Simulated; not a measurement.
# Ge2Co2Al2, a composed functional: a self-consistent calculation at fixed positions

Program: an electronic-structure code (development build), plane waves with its own PAW datasets. The cell is a known structure type with other elements put in, then strained and with its atoms displaced. It was generated, and needn't be a real material.

## Input

Lengths are in Å, energies in eV and positions fractional. Keys for the starting density, mixing and convergence are left out.

```yaml
crystal:
  lattice:
    - [4.131343, 0.014407, 0.044353]
    - [-2.053195, 3.591569, -0.026411]
    - [0.055767, -0.006148, 5.335623]
  atoms:
    - { symbol: Ge, position: [0.38966, 0.664431, 0.789171] }
    - { symbol: Ge, position: [0.62678, 0.318057, 0.243854] }
    - { symbol: Co, position: [0.389207, 0.797797, 0.247083] }
    - { symbol: Co, position: [0.631559, 0.341599, 0.724055] }
    - { symbol: Al, position: [0.010815, 0.979176, 0.012451] }
    - { symbol: Al, position: [0.97433, 0.991184, 0.490185] }
kpoints:
  mp_grid: { grid: [5, 5, 4], shift: [0.0, 0.0, 0.0] }
magnetization:
  spin_polarized: false
scf:
  occupations: { method: cold, width: 0.0108 }
  lower_state_search: "off"
hamiltonian:
  pseudopotentials: { kind: paw }
  xc: { exchange: rpbe, correlation: lyp }
basis:
  ecutwfc: 420
```

## Result

- Free energy: -19942.8533 eV per cell, -3323.8089 eV per atom (its zero depends on the PAW datasets)
- Energy extrapolated to zero smearing: -19942.8532 eV per cell
- Valence electrons: 68
- k-points at the start of the run: 51
- Spin: not polarised

Electrons near each atom are the smooth valence density's integral over a sphere (radii in Å: Ge 1.40, Co 1.39, Al 1.40). The spheres may overlap, only waves up to 11 Å⁻¹ are summed, and the values aren't ionic charges.

| Atom | Electrons |
|---|---|
| Ge 1 | 13.58 |
| Ge 2 | 14.03 |
| Co 3 | 17.63 |
| Co 4 | 17.23 |
| Al 5 | 2.47 |
| Al 6 | 2.40 |

Long-wave Fourier components of the smooth valence density, as its integral over the cell times exp(-iG·r), in electrons:

| h k l | d, Å | Re | Im |
|---|---|---|---|
| 0 0 1 | 5.335 | 1.23 | -0.82 |
| 0 1 0 | 3.599 | -11.3 | 1.32 |
| 1 0 0 | 3.593 | -33.7 | 2.21 |
| 1 -1 0 | 3.572 | -18.6 | -5.42 |
| 1 0 1 | 3.004 | -5.26 | -2.35 |
| 1 -1 1 | 2.995 | 0.46 | 13.5 |
| 0 1 -1 | 2.987 | -5.92 | 15.3 |
| 0 1 1 | 2.980 | 5.59 | -7.86 |
| 1 0 -1 | 2.957 | 3.50 | -3.74 |
| 1 -1 -1 | 2.942 | -0.92 | -5.58 |
| 0 0 2 | 2.667 | -39.7 | -0.74 |
| 1 0 2 | 2.160 | 29.9 | -1.62 |
| 1 -1 2 | 2.158 | 7.46 | 5.10 |
| 0 1 -2 | 2.145 | 14.7 | -0.48 |

This state isn't known to be the ground state.
